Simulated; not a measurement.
# Pd4As4Se4, r2SCAN: a self-consistent calculation at fixed positions

Program: an electronic-structure code (development build), plane waves with its own PAW datasets. The cell matches entry 9012263 of the Crystallography Open Database, at 0.991 times its volume per atom.

## Input

Lengths are in Å, energies in eV and positions fractional. Keys for the starting density, mixing and convergence are left out.

```yaml
crystal:
  lattice:
    - [6.07732137, 0.0, 0.0]
    - [0.0, 6.07732137, 0.0]
    - [0.0, 0.0, 6.07732137]
  atoms:
    - { symbol: Pd, position: [0.9939, 0.9939, 0.9939] }
    - { symbol: Pd, position: [0.5061, 0.0061, 0.4939] }
    - { symbol: Pd, position: [0.4939, 0.5061, 0.0061] }
    - { symbol: Pd, position: [0.0061, 0.4939, 0.5061] }
    - { symbol: As, position: [0.61403, 0.61403, 0.61403] }
    - { symbol: As, position: [0.88597, 0.38597, 0.11403] }
    - { symbol: As, position: [0.11403, 0.88597, 0.38597] }
    - { symbol: As, position: [0.38597, 0.11403, 0.88597] }
    - { symbol: Se, position: [0.3838, 0.3838, 0.3838] }
    - { symbol: Se, position: [0.1162, 0.6162, 0.8838] }
    - { symbol: Se, position: [0.8838, 0.1162, 0.6162] }
    - { symbol: Se, position: [0.6162, 0.8838, 0.1162] }
kpoints:
  mp_grid: { grid: [3, 3, 3], shift: [0.5, 0.5, 0.5] }
magnetization:
  spin_polarized: false
scf:
  occupations: { method: fermi_dirac }
  lower_state_search: "off"
hamiltonian:
  pseudopotentials: { kind: paw }
  xc: r2scan
basis:
  ecutwfc: 500
```

## Result

- Free energy: -69317.9638 eV per cell, -5776.4970 eV per atom (its zero depends on the PAW datasets)
- Energy extrapolated to zero smearing: -69317.8340 eV per cell
- Valence electrons: 196
- k-points at the start of the run: 4
- Spin: not polarised

Electrons near each atom are the smooth valence density's integral over a sphere (radii in Å: Pd 1.40, As 1.40, Se 1.40). The spheres may overlap, only waves up to 11 Å⁻¹ are summed, and the values aren't ionic charges.

| Atom | Electrons |
|---|---|
| Pd 1 | 17.51 |
| Pd 2 | 17.51 |
| Pd 3 | 17.51 |
| Pd 4 | 17.51 |
| As 5 | 14.02 |
| As 6 | 14.02 |
| As 7 | 14.02 |
| As 8 | 14.02 |
| Se 9 | 15.20 |
| Se 10 | 15.20 |
| Se 11 | 15.20 |
| Se 12 | 15.20 |

Long-wave Fourier components of the smooth valence density, as the integral over the cell of the density times exp(-iG·r), in electrons:

| h k l | d, Å | Re | Im |
|---|---|---|---|
| 0 1 1 | 4.297 | 0.00 | 4.12 |
| 0 1 -1 | 4.297 | 0.00 | 4.12 |
| 1 0 1 | 4.297 | 0.00 | 4.12 |
| 1 0 -1 | 4.297 | 0.00 | -4.12 |
| 1 1 0 | 4.297 | 0.00 | 4.12 |
| 1 -1 0 | 4.297 | 0.00 | 4.12 |
| 1 1 1 | 3.509 | 13.4 | 1.65 |
| 1 1 -1 | 3.509 | 13.4 | -1.65 |
| 1 -1 1 | 3.509 | 13.4 | -1.65 |
| 1 -1 -1 | 3.509 | 13.4 | 1.65 |
| 0 0 2 | 3.039 | 57.3 | 0.00 |
| 0 2 0 | 3.039 | 57.3 | 0.00 |
| 2 0 0 | 3.039 | 57.3 | 0.00 |
| 0 1 2 | 2.718 | 0.00 | 1.03 |

This state isn't known to be the ground state.
